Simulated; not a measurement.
# Ca2Ir2Tl6, r2SCAN: a self-consistent calculation at fixed positions

Program: an electronic-structure code (development build), plane waves with its own PAW datasets. The cell is a slab in vacuum. It was generated, and needn't be a real material.

## Input

Lengths are in Å, energies in eV and positions fractional. Keys for the starting density, mixing and convergence are left out.

```yaml
crystal:
  lattice:
    - [9.23936, 0.0, 0.0]
    - [-0.12637, 3.898572, 0.0]
    - [0.0, 0.0, 21.62221875]
  atoms:
    - { symbol: Ca, position: [0.754305, 0.708604, 0.3946149] }
    - { symbol: Ca, position: [0.29001, 0.15781, 0.39311414] }
    - { symbol: Ir, position: [0.009149, 0.771635, 0.55150215] }
    - { symbol: Ir, position: [0.498458, 0.722503, 0.53800618] }
    - { symbol: Tl, position: [0.753298, 0.693971, 0.57555779] }
    - { symbol: Tl, position: [0.268615, 0.667378, 0.49436458] }
    - { symbol: Tl, position: [0.953934, 0.254559, 0.46686644] }
    - { symbol: Tl, position: [0.460658, 0.237952, 0.60688586] }
    - { symbol: Tl, position: [0.051308, 0.256915, 0.60395577] }
    - { symbol: Tl, position: [0.559038, 0.208706, 0.47263501] }
kpoints:
  mp_grid: { grid: [2, 5, 1], shift: [0.0, 0.5, 0.0] }
magnetization:
  spin_polarized: false
scf:
  occupations: { method: fermi_dirac }
  lower_state_search: "off"
hamiltonian:
  pseudopotentials: { kind: paw }
  xc: r2scan
efield:
  axis: 3
  dipole_correction: true
basis:
  ecutwfc: 500
```

## Result

- Free energy: -96283.7755 eV per cell, -9628.3776 eV per atom (its zero depends on the PAW datasets)
- Energy extrapolated to zero smearing: -96283.6783 eV per cell
- Valence electrons: 132
- k-points at the start of the run: 6
- Spin: not polarised

Electrons near each atom are the smooth valence density's integral over a sphere (radii in Å: Ca 1.40, Ir 1.40, Tl 1.40). The spheres may overlap, only waves up to 11 Å⁻¹ are summed, and the values aren't ionic charges.

| Atom | Electrons |
|---|---|
| Ca 1 | 8.37 |
| Ca 2 | 8.41 |
| Ir 3 | 16.70 |
| Ir 4 | 16.80 |
| Tl 5 | 11.58 |
| Tl 6 | 11.70 |
| Tl 7 | 11.46 |
| Tl 8 | 11.55 |
| Tl 9 | 11.88 |
| Tl 10 | 11.72 |

Long-wave Fourier components of the smooth valence density, as its integral over the cell times exp(-iG·r), in electrons:

| h k l | d, Å | Re | Im |
|---|---|---|---|
| 0 0 1 | 21.622 | -117 | 13.5 |
| 0 0 2 | 10.811 | 80.2 | -22.9 |
| 1 0 0 | 9.235 | -3.12 | 0.24 |
| 1 0 1 | 8.492 | 3.10 | 1.64 |
| 1 0 -1 | 8.492 | 2.75 | -2.23 |
| 0 0 3 | 7.207 | -36.4 | 25.6 |
| 1 0 2 | 7.022 | -2.43 | -3.09 |
| 1 0 -2 | 7.022 | -2.89 | 3.27 |
| 1 0 3 | 5.682 | 1.67 | 4.45 |
| 1 0 -3 | 5.682 | 4.24 | -2.23 |
| 0 0 4 | 5.406 | 1.78 | -21.8 |
| 1 0 4 | 4.665 | -1.68 | -6.00 |
| 1 0 -4 | 4.665 | -6.54 | -1.26 |
| 2 0 0 | 4.617 | 26.0 | 2.80 |

This state isn't known to be the ground state.
